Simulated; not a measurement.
# S7Cu4Cd2Ge2, r2SCAN: a self-consistent calculation at fixed positions

Program: an electronic-structure code (development build), plane waves with its own PAW datasets. The cell is a crystal's, with a point defect. It was generated, and needn't be a real material.

## Input

Lengths are in Å, energies in eV and positions fractional. Keys for the starting density, mixing and convergence are left out.

```yaml
crystal:
  lattice:
    - [7.976146, -0.008255, -0.000163]
    - [-0.007034, 6.79114, 0.019282]
    - [-0.000133, 0.018529, 6.460229]
  atoms:
    - { symbol: S, position: [0.213917, 0.336928, 0.320513] }
    - { symbol: S, position: [0.280289, 0.658335, 0.862984] }
    - { symbol: S, position: [0.716296, 0.648686, 0.874747] }
    - { symbol: S, position: [0.000342, 0.20938, 0.861962] }
    - { symbol: S, position: [0.500567, 0.804005, 0.326863] }
    - { symbol: Cu, position: [0.24905, 0.297893, 0.986463] }
    - { symbol: Cu, position: [0.259549, 0.683566, 0.507554] }
    - { symbol: Cu, position: [0.746687, 0.310328, 0.000498] }
    - { symbol: Cu, position: [0.722159, 0.669358, 0.493588] }
    - { symbol: S, position: [0.998192, 0.865164, 0.364038] }
    - { symbol: S, position: [0.514323, 0.160552, 0.89053] }
    - { symbol: Cd, position: [0.984053, 0.845132, 0.983231] }
    - { symbol: Cd, position: [0.514822, 0.152512, 0.493842] }
    - { symbol: Ge, position: [0.989239, 0.137404, 0.500103] }
    - { symbol: Ge, position: [0.502213, 0.821575, 0.98535] }
kpoints:
  mp_grid: { grid: [3, 3, 3], shift: [0.5, 0.0, 0.0] }
magnetization:
  spin_polarized: false
scf:
  occupations: { method: fermi_dirac }
  lower_state_search: "off"
hamiltonian:
  pseudopotentials: { kind: paw }
  xc: r2scan
basis:
  ecutwfc: 500
```

## Result

- Free energy: -58010.5780 eV per cell, -3867.3719 eV per atom (its zero depends on the PAW datasets)
- Energy extrapolated to zero smearing: -58010.5623 eV per cell
- Valence electrons: 186
- k-points at the start of the run: 14
- Spin: not polarised

Electrons near each atom are the smooth valence density's integral over a sphere (radii in Å: S 1.32, Cu 1.40, Cd 1.40, Ge 1.40). The spheres may overlap, only waves up to 11 Å⁻¹ are summed, and the values aren't ionic charges.

| Atom | Electrons |
|---|---|
| S 1 | 5.28 |
| S 2 | 5.37 |
| S 3 | 5.41 |
| S 4 | 5.42 |
| S 5 | 5.46 |
| Cu 6 | 18.69 |
| Cu 7 | 18.35 |
| Cu 8 | 18.45 |
| Cu 9 | 18.28 |
| S 10 | 5.55 |
| S 11 | 5.39 |
| Cd 12 | 18.65 |
| Cd 13 | 18.54 |
| Ge 14 | 13.03 |
| Ge 15 | 13.27 |

Long-wave Fourier components of the smooth valence density, as its integral over the cell times exp(-iG·r), in electrons:

| h k l | d, Å | Re | Im |
|---|---|---|---|
| 1 0 0 | 7.976 | -5.41 | -0.37 |
| 0 1 0 | 6.791 | 7.23 | 3.47 |
| 0 0 1 | 6.460 | 5.86 | 5.44 |
| 1 -1 0 | 5.176 | 7.62 | 1.43 |
| 1 1 0 | 5.165 | 2.58 | 3.42 |
| 1 0 -1 | 5.020 | 11.8 | 1.71 |
| 1 0 1 | 5.020 | 9.59 | 2.41 |
| 0 1 1 | 4.694 | -0.16 | -20.4 |
| 0 1 -1 | 4.667 | -2.60 | -16.3 |
| 1 -1 -1 | 4.048 | 5.34 | -0.31 |
| 1 1 1 | 4.043 | 0.66 | 3.74 |
| 1 -1 1 | 4.031 | 6.48 | -5.55 |
| 1 1 -1 | 4.026 | -0.54 | -3.52 |
| 2 0 0 | 3.988 | -6.50 | -5.46 |

This state isn't known to be the ground state.
